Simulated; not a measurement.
# Pd2InSc, r2SCAN: a self-consistent calculation at fixed positions

Program: an electronic-structure code (development build), plane waves with its own PAW datasets. The cell is a known structure type with other elements put in, at an estimated volume. It was generated, and needn't be a real material.

## Input

Lengths are in Å, energies in eV and positions fractional. Keys for the starting density, mixing and convergence are left out.

```yaml
crystal:
  lattice:
    - [0.0, 3.240369, 3.240369]
    - [3.240369, 0.0, 3.240369]
    - [3.240369, 3.240369, 0.0]
  atoms:
    - { symbol: Pd, position: [0.25, 0.25, 0.25] }
    - { symbol: Pd, position: [0.75, 0.75, 0.75] }
    - { symbol: In, position: [0.0, 0.0, 0.0] }
    - { symbol: Sc, position: [0.5, 0.5, 0.5] }
kpoints:
  mp_grid: { grid: [5, 5, 5], shift: [0.0, 0.0, 0.0] }
magnetization:
  spin_polarized: false
scf:
  occupations: { method: fermi_dirac, width: 0.0167 }
  lower_state_search: "off"
hamiltonian:
  pseudopotentials: { kind: paw }
  xc: r2scan
basis:
  ecutwfc: 500
```

## Result

- Free energy: -21727.4181 eV per cell, -5431.8545 eV per atom (its zero depends on the PAW datasets)
- Energy extrapolated to zero smearing: -21727.4179 eV per cell
- Valence electrons: 60
- k-points at the start of the run: 10
- Spin: not polarised

Electrons near each atom are the smooth valence density's integral over a sphere (radii in Å: Pd 1.40, In 1.40, Sc 1.40). The spheres may overlap, only waves up to 11 Å⁻¹ are summed, and the values aren't ionic charges.

| Atom | Electrons |
|---|---|
| Pd 1 | 17.43 |
| Pd 2 | 17.43 |
| In 3 | 11.65 |
| Sc 4 | 9.58 |

Long-wave Fourier components of the smooth valence density, as its integral over the cell times exp(-iG·r), in electrons:

| h k l | d, Å | Re | Im |
|---|---|---|---|
| 0 1 0 | 3.742 | 1.55 | 0.00 |
| 1 0 0 | 3.742 | 1.55 | 0.00 |
| 1 1 1 | 3.742 | 1.55 | 0.00 |
| 0 0 1 | 3.742 | 1.55 | 0.00 |
| 1 1 0 | 3.240 | -10.0 | 0.00 |
| 0 1 1 | 3.240 | -10.0 | 0.00 |
| 1 0 1 | 3.240 | -10.0 | 0.00 |
| 0 1 -1 | 2.291 | 28.3 | 0.00 |
| 1 0 -1 | 2.291 | 28.3 | 0.00 |
| 1 2 1 | 2.291 | 28.3 | 0.00 |
| 1 -1 0 | 2.291 | 28.3 | 0.00 |
| 2 1 1 | 2.291 | 28.3 | 0.00 |
| 1 1 2 | 2.291 | 28.3 | 0.00 |
| 0 2 1 | 1.954 | 0.67 | 0.00 |

This state isn't known to be the ground state.
